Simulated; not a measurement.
# V4Si2, PBE: a self-consistent calculation at fixed positions

Program: an electronic-structure code (development build), plane waves with its own PAW datasets. The cell is a known structure type with other elements put in, at an estimated volume. It was generated, and needn't be a real material.

## Input

Lengths are in Å, energies in eV and positions fractional. Keys for the starting density, mixing and convergence are left out.

```yaml
crystal:
  lattice:
    - [2.11682844, 3.66644989, 0.0]
    - [-2.11682844, 3.66644989, 0.0]
    - [0.0, 0.0, 5.31296905]
  atoms:
    - { symbol: V, position: [0.0, 0.0, 0.0], spin: 2, spin_axis: [0.22361, 0.3873, 0.89443] }
    - { symbol: V, position: [0.0, 0.0, 0.5], spin: 2, spin_axis: [0.22361, 0.3873, -0.89443] }
    - { symbol: V, position: [0.33333, 0.33334, 0.78], spin: 2, spin_axis: [0.22361, 0.3873, 0.89443] }
    - { symbol: V, position: [0.66667, 0.66666, 0.22], spin: 2, spin_axis: [0.22361, 0.3873, -0.89443] }
    - { symbol: Si, position: [0.33333, 0.33334, 0.28] }
    - { symbol: Si, position: [0.66667, 0.66666, 0.72] }
kpoints:
  mp_grid: { grid: [5, 5, 4], shift: [0.0, 0.0, 0.5] }
magnetization:
  noncollinear: true
  spin_orbit: false
scf:
  occupations: { method: fermi_dirac }
hamiltonian:
  pseudopotentials: { kind: paw }
  xc: pbe
basis:
  ecutwfc: 420
```

## Result

- Free energy: -12923.3302 eV per cell, -2153.8884 eV per atom (its zero depends on the PAW datasets)
- Energy extrapolated to zero smearing: -12923.2112 eV per cell
- Valence electrons: 60
- k-points at the start of the run: 14
- Spin: spinor wavefunctions
- Total spin moment of the cell: about (0.0, 0.0, 0.0) μB

Electrons near each atom are the smooth valence density's integral over a sphere (radii in Å: V 1.40, Si 1.40). The spheres may overlap, only waves up to 11 Å⁻¹ are summed, and the values aren't ionic charges. The spin moments are the program's own, under a smooth weight round each atom that overlaps its neighbours', so an atom can show some of a neighbour's spin and they needn't add up to the total.

| Atom | Electrons | Spin moment (x, y, z), μB |
|---|---|---|
| V 1 | 12.33 | 0.00, -0.01, 0.01 |
| V 2 | 12.34 | 0.00, 0.00, 0.01 |
| V 3 | 12.47 | 0.01, 0.01, -0.01 |
| V 4 | 12.47 | 0.01, 0.01, -0.01 |
| Si 5 | 3.69 | 0.00, 0.00, 0.00 |
| Si 6 | 3.69 | 0.00, 0.00, 0.00 |

Long-wave Fourier components of the smooth valence density, as its integral over the cell times exp(-iG·r), in electrons:

| h k l | d, Å | Re | Im |
|---|---|---|---|
| 0 0 1 | 5.313 | 3.17 | 0.00 |
| 0 1 0 | 3.667 | 7.82 | 0.00 |
| 1 0 0 | 3.667 | 7.82 | 0.00 |
| 1 1 0 | 3.667 | 7.82 | 0.00 |
| 0 1 1 | 3.018 | 11.0 | 0.00 |
| 0 1 -1 | 3.018 | -13.8 | 0.00 |
| 1 0 1 | 3.018 | 11.0 | 0.00 |
| 1 0 -1 | 3.018 | -13.8 | 0.00 |
| 1 1 1 | 3.018 | -13.8 | 0.00 |
| 1 1 -1 | 3.018 | 11.0 | 0.00 |
| 0 0 2 | 2.656 | -0.48 | 0.00 |
| 0 1 2 | 2.151 | 22.2 | 0.00 |
| 0 1 -2 | 2.151 | 14.1 | 0.00 |
| 1 0 2 | 2.151 | 22.2 | 0.00 |

This state isn't known to be the ground state.
